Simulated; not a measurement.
# Na2Fe2F6, a composed functional: a self-consistent calculation at fixed positions

Program: an electronic-structure code (development build), plane waves with its own PAW datasets. The cell is strained, with displaced atoms. It was generated, and needn't be a real material.

## Input

Lengths are in Å, energies in eV and positions fractional. Keys for the starting density, mixing and convergence are left out.

```yaml
crystal:
  lattice:
    - [3.12633, -0.001156, 0.00075]
    - [1.565046, -5.074556, -0.002155]
    - [-0.001783, -0.003698, -7.421235]
  atoms:
    - { symbol: Na, position: [0.753979, 0.528627, 0.742113] }
    - { symbol: Na, position: [0.224948, 0.486645, 0.261127] }
    - { symbol: Fe, position: [0.008816, 0.994552, 0.008574] }
    - { symbol: Fe, position: [0.002327, 0.989051, 0.506665] }
    - { symbol: F, position: [0.098196, 0.840045, 0.749896] }
    - { symbol: F, position: [0.91361, 0.154827, 0.265708] }
    - { symbol: F, position: [0.61699, 0.734962, 0.061529] }
    - { symbol: F, position: [0.358627, 0.25823, 0.54862] }
    - { symbol: F, position: [0.364188, 0.243675, 0.9472] }
    - { symbol: F, position: [0.612013, 0.730483, 0.440474] }
kpoints:
  mp_grid: { grid: [6, 4, 3], shift: [0.5, 0.0, 0.0] }
magnetization:
  spin_polarized: false
scf:
  occupations: { method: cold, width: 0.024 }
  lower_state_search: "off"
hamiltonian:
  pseudopotentials: { kind: paw }
  xc:
    exchange: { pbe: { weight: 1.0, kappa: 0.546, mu: 0.1659 } }
    correlation: pbe
basis:
  ecutwfc: 420
```

## Result

- Free energy: -16687.9701 eV per cell, -1668.7970 eV per atom (its zero depends on the PAW datasets)
- Energy extrapolated to zero smearing: -16687.9701 eV per cell
- Valence electrons: 92
- k-points at the start of the run: 36
- Spin: not polarised

Electrons near each atom are the smooth valence density's integral over a sphere (radii in Å: Na 1.40, Fe 1.40, F 0.96). The spheres may overlap, only waves up to 11 Å⁻¹ are summed, and the values aren't ionic charges.

| Atom | Electrons |
|---|---|
| Na 1 | 8.35 |
| Na 2 | 8.36 |
| Fe 3 | 15.61 |
| Fe 4 | 15.74 |
| F 5 | 6.71 |
| F 6 | 6.70 |
| F 7 | 6.67 |
| F 8 | 6.67 |
| F 9 | 6.67 |
| F 10 | 6.67 |

Long-wave Fourier components of the smooth valence density, as its integral over the cell times exp(-iG·r), in electrons:

| h k l | d, Å | Re | Im |
|---|---|---|---|
| 0 0 1 | 7.421 | -1.76 | -0.94 |
| 0 1 0 | 5.074 | 17.9 | 2.21 |
| 0 1 1 | 4.191 | -2.61 | 0.34 |
| 0 1 -1 | 4.187 | 5.13 | -0.20 |
| 0 0 2 | 3.711 | 17.1 | -0.79 |
| 0 1 2 | 2.997 | 30.2 | -2.20 |
| 0 1 -2 | 2.994 | 27.1 | 1.09 |
| 1 1 0 | 2.988 | 15.1 | -1.76 |
| 1 0 0 | 2.987 | 17.7 | -2.23 |
| 1 1 -1 | 2.772 | -3.72 | -0.72 |
| 1 1 1 | 2.772 | 2.39 | -0.86 |
| 1 0 -1 | 2.772 | 1.52 | 0.02 |
| 1 0 1 | 2.770 | -2.57 | -0.69 |
| 0 2 0 | 2.537 | 8.94 | -1.17 |

This state isn't known to be the ground state.
